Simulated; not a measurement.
# BaP2Zn2, r2SCAN with spin-orbit coupling: a self-consistent calculation at fixed positions

Program: an electronic-structure code (development build), plane waves with its own PAW datasets. The cell is strained, with displaced atoms. It was generated, and needn't be a real material.

## Input

Lengths are in Å, energies in eV and positions fractional. Keys for the starting density, mixing and convergence are left out.

```yaml
crystal:
  lattice:
    - [0.042973, 3.957988, 0.010473]
    - [3.996025, 0.042973, 0.046353]
    - [1.943217, 1.983245, -6.587909]
  atoms:
    - { symbol: Ba, position: [0.960158, 0.959582, 0.997348] }
    - { symbol: P, position: [0.432803, 0.363181, 0.261442] }
    - { symbol: P, position: [0.676285, 0.656327, 0.741655] }
    - { symbol: Zn, position: [0.760927, 0.19453, 0.512251] }
    - { symbol: Zn, position: [0.298914, 0.751039, 0.555383] }
kpoints:
  mp_grid: { grid: [5, 5, 3], shift: [0.0, 0.0, 0.0] }
magnetization:
  noncollinear: true
  spin_orbit: true
scf:
  occupations: { method: fermi_dirac, width: 0.0344 }
hamiltonian:
  pseudopotentials: { kind: paw_fr }
  xc: r2scan
basis:
  ecutwfc: 500
```

## Result

- Free energy: -14118.6669 eV per cell, -2823.7334 eV per atom (its zero depends on the PAW datasets)
- Energy extrapolated to zero smearing: -14118.6669 eV per cell
- Valence electrons: 44
- k-points at the start of the run: 38
- Spin: spinor wavefunctions, with every site's spin moment under 0.01 μB

Electrons near each atom are the smooth valence density's integral over a sphere (radii in Å: Ba 1.40, P 1.39, Zn 1.40). The spheres may overlap, only waves up to 11 Å⁻¹ are summed, and the values aren't ionic charges.

| Atom | Electrons |
|---|---|
| Ba 1 | 7.42 |
| P 2 | 4.46 |
| P 3 | 4.80 |
| Zn 4 | 11.38 |
| Zn 5 | 11.44 |

Long-wave Fourier components of the smooth valence density, as the integral over the cell of the density times exp(-iG·r), in electrons:

| h k l | d, Å | Re | Im |
|---|---|---|---|
| 0 0 1 | 6.615 | -14.1 | 4.63 |
| 0 1 0 | 3.849 | 4.72 | 2.06 |
| 0 1 1 | 3.800 | -5.31 | 1.88 |
| 1 0 0 | 3.796 | -1.27 | 3.02 |
| 1 0 1 | 3.786 | 5.70 | 0.71 |
| 0 0 2 | 3.308 | 15.0 | -6.80 |
| 0 1 -1 | 2.995 | 5.71 | 0.38 |
| 1 0 -1 | 2.953 | 5.43 | -0.06 |
| 1 0 2 | 2.938 | 0.57 | 3.59 |
| 0 1 2 | 2.927 | 12.5 | -1.12 |
| 1 1 1 | 2.842 | -8.86 | 3.55 |
| 1 -1 0 | 2.781 | -9.29 | 4.83 |
| 1 1 0 | 2.630 | 16.9 | 1.04 |
| 1 1 2 | 2.593 | 14.0 | -4.27 |

This state isn't known to be the ground state.
